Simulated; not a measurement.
# Ga3Pt3Y3, PBE with spin-orbit coupling: a self-consistent calculation at fixed positions

Program: an electronic-structure code (development build), plane waves with its own PAW datasets. The cell is a known structure type with other elements put in, at an estimated volume. It was generated, and needn't be a real material.

## Input

Lengths are in Å, energies in eV and positions fractional. Keys for the starting density, mixing and convergence are left out.

```yaml
crystal:
  lattice:
    - [3.696922, 6.403253, 0.0]
    - [-3.696922, 6.403253, 0.0]
    - [0.0, 0.0, 4.479612]
  atoms:
    - { symbol: Ga, position: [0.6667, 0.6666, 0.5] }
    - { symbol: Ga, position: [0.3333, 0.3334, 0.5] }
    - { symbol: Pt, position: [0.7558, 0.2442, 0.5] }
    - { symbol: Pt, position: [0.2442, 0.0, 0.5] }
    - { symbol: Pt, position: [0.0, 0.7558, 0.5] }
    - { symbol: Ga, position: [0.0, 0.0, 0.0] }
    - { symbol: "Y", position: [0.42356, 0.57644, 0.0] }
    - { symbol: "Y", position: [0.57644, 0.0, 0.0] }
    - { symbol: "Y", position: [0.0, 0.42356, 0.0] }
kpoints:
  mp_grid: { grid: [3, 3, 4], shift: [0.0, 0.0, 0.5] }
magnetization:
  noncollinear: true
  spin_orbit: true
scf:
  occupations: { method: fermi_dirac }
hamiltonian:
  pseudopotentials: { kind: paw_fr }
  xc: pbe
basis:
  ecutwfc: 420
```

## Result

- Free energy: -60577.1026 eV per cell, -6730.7892 eV per atom (its zero depends on the PAW datasets)
- Energy extrapolated to zero smearing: -60576.9776 eV per cell
- Valence electrons: 126
- k-points at the start of the run: 8
- Spin: spinor wavefunctions, with every site's spin moment under 0.01 μB

Electrons near each atom are the smooth valence density's integral over a sphere (radii in Å: Ga 1.40, Pt 1.40, Y 1.40). The spheres may overlap, only waves up to 11 Å⁻¹ are summed, and the values aren't ionic charges.

| Atom | Electrons |
|---|---|
| Ga 1 | 11.95 |
| Ga 2 | 11.95 |
| Pt 3 | 16.68 |
| Pt 4 | 16.68 |
| Pt 5 | 16.68 |
| Ga 6 | 11.87 |
| Y 7 | 8.73 |
| Y 8 | 8.73 |
| Y 9 | 8.73 |

Long-wave Fourier components of the smooth valence density, as the integral over the cell of the density times exp(-iG·r), in electrons:

| h k l | d, Å | Re | Im |
|---|---|---|---|
| 0 1 0 | 6.403 | 10.2 | 0.00 |
| 1 1 0 | 6.403 | 10.2 | 0.00 |
| 1 0 0 | 6.403 | 10.2 | 0.00 |
| 0 0 1 | 4.480 | -31.2 | 0.00 |
| 1 2 0 | 3.697 | 10.7 | -13.6 |
| 1 -1 0 | 3.697 | 10.7 | -13.6 |
| 2 1 0 | 3.697 | 10.7 | 13.6 |
| 0 1 1 | 3.671 | 1.47 | 0.00 |
| 0 1 -1 | 3.671 | 1.47 | 0.00 |
| 1 1 1 | 3.671 | 1.46 | 0.00 |
| 1 1 -1 | 3.671 | 1.46 | 0.00 |
| 1 0 1 | 3.671 | 1.46 | 0.00 |
| 1 0 -1 | 3.671 | 1.46 | 0.00 |
| 0 2 0 | 3.202 | 0.39 | 0.00 |

This state isn't known to be the ground state.
